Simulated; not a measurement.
# NiOs2, r2SCAN: a self-consistent calculation at fixed positions

Program: an electronic-structure code (development build), plane waves with its own PAW datasets. The cell is a known structure type with other elements put in, at an estimated volume. It was generated, and needn't be a real material.

## Input

Lengths are in Å, energies in eV and positions fractional. Keys for the starting density, mixing and convergence are left out.

```yaml
crystal:
  lattice:
    - [1.434785, 2.48512, 0.0]
    - [-1.434785, 2.48512, 0.0]
    - [-1.434785, 0.828371, 4.825383]
  atoms:
    - { symbol: Ni, position: [0.0, 0.0, 0.0] }
    - { symbol: Os, position: [0.25, 0.5, 0.75] }
    - { symbol: Os, position: [0.75, 0.5, 0.25] }
kpoints:
  mp_grid: { grid: [7, 8, 4], shift: [0.5, 0.0, 0.5] }
magnetization:
  spin_polarized: false
scf:
  occupations: { method: fermi_dirac }
  lower_state_search: "off"
hamiltonian:
  pseudopotentials: { kind: paw }
  xc: r2scan
basis:
  ecutwfc: 500
```

## Result

- Free energy: -28630.4712 eV per cell, -9543.4904 eV per atom (its zero depends on the PAW datasets)
- Energy extrapolated to zero smearing: -28630.4198 eV per cell
- Valence electrons: 50
- k-points at the start of the run: 112
- Spin: not polarised

Electrons near each atom are the smooth valence density's integral over a sphere (radii in Å: Ni 1.38, Os 1.40). The spheres may overlap, only waves up to 11 Å⁻¹ are summed, and the values aren't ionic charges.

| Atom | Electrons |
|---|---|
| Ni 1 | 21.75 |
| Os 2 | 15.92 |
| Os 3 | 15.92 |

Long-wave Fourier components of the smooth valence density, as its integral over the cell times exp(-iG·r), in electrons:

| h k l | d, Å | Re | Im |
|---|---|---|---|
| 0 0 1 | 4.825 | 16.0 | 0.00 |
| 0 1 1 | 2.449 | 12.2 | 0.00 |
| 1 1 0 | 2.449 | 12.2 | 0.00 |
| 1 0 0 | 2.449 | 12.2 | 0.00 |
| 0 0 2 | 2.413 | -1.86 | 0.00 |
| 0 1 0 | 2.350 | -1.57 | 0.00 |
| 1 1 1 | 2.350 | -1.56 | 0.00 |
| 1 0 -1 | 2.350 | -1.57 | 0.00 |
| 0 1 2 | 2.049 | 21.4 | 0.00 |
| 1 0 1 | 2.049 | 21.4 | 0.00 |
| 1 1 -1 | 2.049 | 21.4 | 0.00 |
| 0 1 -1 | 1.886 | 9.89 | 0.00 |
| 1 1 2 | 1.886 | 9.89 | 0.00 |
| 1 0 -2 | 1.886 | 9.89 | 0.00 |

This state isn't known to be the ground state.
